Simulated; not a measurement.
# Sc2Cl6, r2SCAN: a self-consistent calculation at fixed positions

Program: an electronic-structure code (development build), plane waves with its own PAW datasets. The cell is a known structure type with other elements put in, at an estimated volume. It was generated, and needn't be a real material.

## Input

Lengths are in Å, energies in eV and positions fractional. Keys for the starting density, mixing and convergence are left out.

```yaml
crystal:
  lattice:
    - [7.335252, 0.0, 0.0]
    - [-3.667626, 6.352517, 0.0]
    - [0.0, 0.0, 4.212303]
  atoms:
    - { symbol: Sc, position: [0.3333, 0.6667, 0.25] }
    - { symbol: Sc, position: [0.6666, 0.3333, 0.75] }
    - { symbol: Cl, position: [0.375, 0.292, 0.25] }
    - { symbol: Cl, position: [0.083, 0.375, 0.75] }
    - { symbol: Cl, position: [0.708, 0.083, 0.25] }
    - { symbol: Cl, position: [0.625, 0.708, 0.75] }
    - { symbol: Cl, position: [0.917, 0.625, 0.25] }
    - { symbol: Cl, position: [0.292, 0.917, 0.75] }
kpoints:
  mp_grid: { grid: [3, 3, 4], shift: [0.0, 0.0, 0.0] }
magnetization:
  spin_polarized: false
scf:
  occupations: { method: fermi_dirac }
  lower_state_search: "off"
hamiltonian:
  pseudopotentials: { kind: paw }
  xc: r2scan
basis:
  ecutwfc: 500
```

## Result

- Free energy: -10798.6318 eV per cell, -1349.8290 eV per atom (its zero depends on the PAW datasets)
- Energy extrapolated to zero smearing: -10798.6318 eV per cell
- Valence electrons: 64
- k-points at the start of the run: 15
- Spin: not polarised

Electrons near each atom are the smooth valence density's integral over a sphere (radii in Å: Sc 1.40, Cl 1.28). The spheres may overlap, only waves up to 11 Å⁻¹ are summed, and the values aren't ionic charges.

| Atom | Electrons |
|---|---|
| Sc 1 | 8.96 |
| Sc 2 | 8.96 |
| Cl 3 | 6.17 |
| Cl 4 | 6.17 |
| Cl 5 | 6.17 |
| Cl 6 | 6.17 |
| Cl 7 | 6.17 |
| Cl 8 | 6.17 |

Long-wave Fourier components of the smooth valence density, as the integral over the cell of the density times exp(-iG·r), in electrons:

| h k l | d, Å | Re | Im |
|---|---|---|---|
| 0 1 0 | 6.353 | -10.3 | 0.00 |
| 1 0 0 | 6.353 | -10.3 | 0.00 |
| 1 -1 0 | 6.353 | -10.3 | 0.00 |
| 1 1 0 | 3.668 | 3.46 | 0.00 |
| 1 -2 0 | 3.668 | 3.46 | 0.00 |
| 2 -1 0 | 3.668 | 3.46 | 0.01 |
| 0 1 1 | 3.511 | 5.36 | 0.00 |
| 0 1 -1 | 3.511 | -5.36 | 0.00 |
| 1 0 1 | 3.511 | -5.36 | 0.00 |
| 1 0 -1 | 3.511 | 5.36 | 0.00 |
| 1 -1 1 | 3.511 | 5.36 | 0.00 |
| 1 -1 -1 | 3.511 | -5.36 | 0.00 |
| 0 2 0 | 3.176 | -8.91 | 0.00 |
| 2 0 0 | 3.176 | -8.90 | 0.00 |

This state isn't known to be the ground state.
